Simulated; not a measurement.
# Mn2O6Y2, r2SCAN: a self-consistent calculation at fixed positions

Program: an electronic-structure code (development build), plane waves with its own PAW datasets. The cell is a known structure type with other elements put in, at an estimated volume. It was generated, and needn't be a real material.

## Input

Lengths are in Å, energies in eV and positions fractional. Keys for the starting density, mixing and convergence are left out.

```yaml
crystal:
  lattice:
    - [3.9669691, 0.0, 0.0]
    - [0.0, 3.9669691, 0.0]
    - [0.0, 0.0, 7.93393819]
  atoms:
    - { symbol: Mn, position: [0.0, 0.0, 0.0], spin: 4.0 }
    - { symbol: Mn, position: [0.0, 0.0, 0.5], spin: 4.0 }
    - { symbol: O, position: [0.5, 0.0, 0.0] }
    - { symbol: O, position: [0.5, 0.0, 0.5] }
    - { symbol: O, position: [0.0, 0.5, 0.0] }
    - { symbol: O, position: [0.0, 0.5, 0.5] }
    - { symbol: O, position: [0.0, 0.0, 0.25] }
    - { symbol: O, position: [0.0, 0.0, 0.75] }
    - { symbol: "Y", position: [0.5, 0.5, 0.25] }
    - { symbol: "Y", position: [0.5, 0.5, 0.75] }
kpoints:
  mp_grid: { grid: [5, 5, 3], shift: [0.5, 0.5, 0.0] }
magnetization:
  spin_polarized: true
scf:
  occupations: { method: fermi_dirac, width: 0.0402 }
hamiltonian:
  pseudopotentials: { kind: paw }
  xc: r2scan
basis:
  ecutwfc: 500
```

## Result

- Free energy: -18950.1292 eV per cell, -1895.0129 eV per atom (its zero depends on the PAW datasets)
- Energy extrapolated to zero smearing: -18950.1260 eV per cell
- Valence electrons: 88
- k-points at the start of the run: 12
- Spin: collinear
- Total spin moment of the cell: about 8.0 μB

Electrons near each atom are the smooth valence density's integral over a sphere (radii in Å: Mn 1.40, O 0.95, Y 1.40). The spheres may overlap, only waves up to 11 Å⁻¹ are summed, and the values aren't ionic charges. The spin moments are the program's own, from other spheres that don't overlap.

| Atom | Electrons | Spin moment, μB |
|---|---|---|
| Mn 1 | 15.13 | 3.41 |
| Mn 2 | 15.13 | 3.41 |
| O 3 | 5.70 | 0.03 |
| O 4 | 5.70 | 0.03 |
| O 5 | 5.70 | 0.03 |
| O 6 | 5.70 | 0.03 |
| O 7 | 5.70 | 0.03 |
| O 8 | 5.70 | 0.03 |
| Y 9 | 8.44 | 0.01 |
| Y 10 | 8.44 | 0.01 |

Long-wave Fourier components of the smooth valence density, as the integral over the cell of the density times exp(-iG·r), in electrons:

| h k l | d, Å | Re | Im |
|---|---|---|---|
| 0 1 0 | 3.967 | 20.6 | 0.00 |
| 1 0 0 | 3.967 | 20.6 | 0.00 |
| 0 0 2 | 3.967 | 20.6 | 0.00 |
| 1 1 0 | 2.805 | 20.5 | 0.00 |
| 1 -1 0 | 2.805 | 20.5 | 0.00 |
| 0 1 2 | 2.805 | 20.5 | 0.00 |
| 0 1 -2 | 2.805 | 20.5 | 0.00 |
| 1 0 2 | 2.805 | 20.5 | 0.00 |
| 1 0 -2 | 2.805 | 20.5 | 0.00 |
| 1 1 2 | 2.290 | -11.8 | 0.00 |
| 1 1 -2 | 2.290 | -11.8 | 0.00 |
| 1 -1 2 | 2.290 | -11.8 | 0.00 |
| 1 -1 -2 | 2.290 | -11.8 | 0.00 |
| 0 2 0 | 1.984 | 38.4 | 0.00 |

This state isn't known to be the ground state.
